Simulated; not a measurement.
# Nb4C4, r2SCAN: a self-consistent calculation at fixed positions

Program: an electronic-structure code (development build), plane waves with its own PAW datasets. The cell is strained, with displaced atoms. It was generated, and needn't be a real material.

## Input

Lengths are in Å, energies in eV and positions fractional. Keys for the starting density, mixing and convergence are left out.

```yaml
crystal:
  lattice:
    - [-2.359891, 4.581273, 2.392809]
    - [2.317023, -2.157231, 4.475938]
    - [2.285869, 2.228116, 0.05102]
  atoms:
    - { symbol: Nb, position: [0.014705, 0.011638, 0.967227] }
    - { symbol: Nb, position: [0.970831, 0.485319, 0.576883] }
    - { symbol: Nb, position: [0.50912, 0.738309, 0.728407] }
    - { symbol: Nb, position: [0.494494, 0.220483, 0.28826] }
    - { symbol: C, position: [0.222089, 0.397368, 0.952081] }
    - { symbol: C, position: [0.268734, 0.855807, 0.409092] }
    - { symbol: C, position: [0.753079, 0.135287, 0.627649] }
    - { symbol: C, position: [0.681032, 0.592105, 0.156004] }
kpoints:
  mp_grid: { grid: [4, 4, 6], shift: [0.0, 0.5, 0.5] }
magnetization:
  spin_polarized: false
scf:
  occupations: { method: fermi_dirac }
  lower_state_search: "off"
hamiltonian:
  pseudopotentials: { kind: paw }
  xc: r2scan
basis:
  ecutwfc: 500
```

## Result

- Free energy: -19264.0349 eV per cell, -2408.0044 eV per atom (its zero depends on the PAW datasets)
- Energy extrapolated to zero smearing: -19263.9847 eV per cell
- Valence electrons: 68
- k-points at the start of the run: 48
- Spin: not polarised

Electrons near each atom are the smooth valence density's integral over a sphere (radii in Å: Nb 1.40, C 1.06). The spheres may overlap, only waves up to 11 Å⁻¹ are summed, and the values aren't ionic charges.

| Atom | Electrons |
|---|---|
| Nb 1 | 11.44 |
| Nb 2 | 11.61 |
| Nb 3 | 11.81 |
| Nb 4 | 11.65 |
| C 5 | 3.90 |
| C 6 | 3.96 |
| C 7 | 4.01 |
| C 8 | 4.05 |

Long-wave Fourier components of the smooth valence density, as the integral over the cell of the density times exp(-iG·r), in electrons:

| h k l | d, Å | Re | Im |
|---|---|---|---|
| 0 1 0 | 5.401 | -0.08 | -1.64 |
| 1 0 0 | 5.391 | -1.37 | 0.91 |
| 1 -1 0 | 4.180 | -1.06 | 0.66 |
| 1 1 0 | 3.533 | 0.25 | -4.78 |
| 0 0 1 | 3.061 | -2.04 | 3.92 |
| 1 0 1 | 3.057 | 1.79 | 3.24 |
| 0 1 1 | 2.767 | -1.76 | -2.05 |
| 0 2 0 | 2.701 | 0.96 | -2.80 |
| 2 0 0 | 2.696 | 15.6 | -1.06 |
| 1 -1 1 | 2.670 | 1.32 | 0.81 |
| 1 1 1 | 2.650 | 15.1 | 0.48 |
| 1 -2 0 | 2.594 | 14.3 | -3.22 |
| 2 -1 0 | 2.590 | -0.27 | -0.25 |
| 0 1 -1 | 2.570 | 13.0 | 1.40 |

This state isn't known to be the ground state.
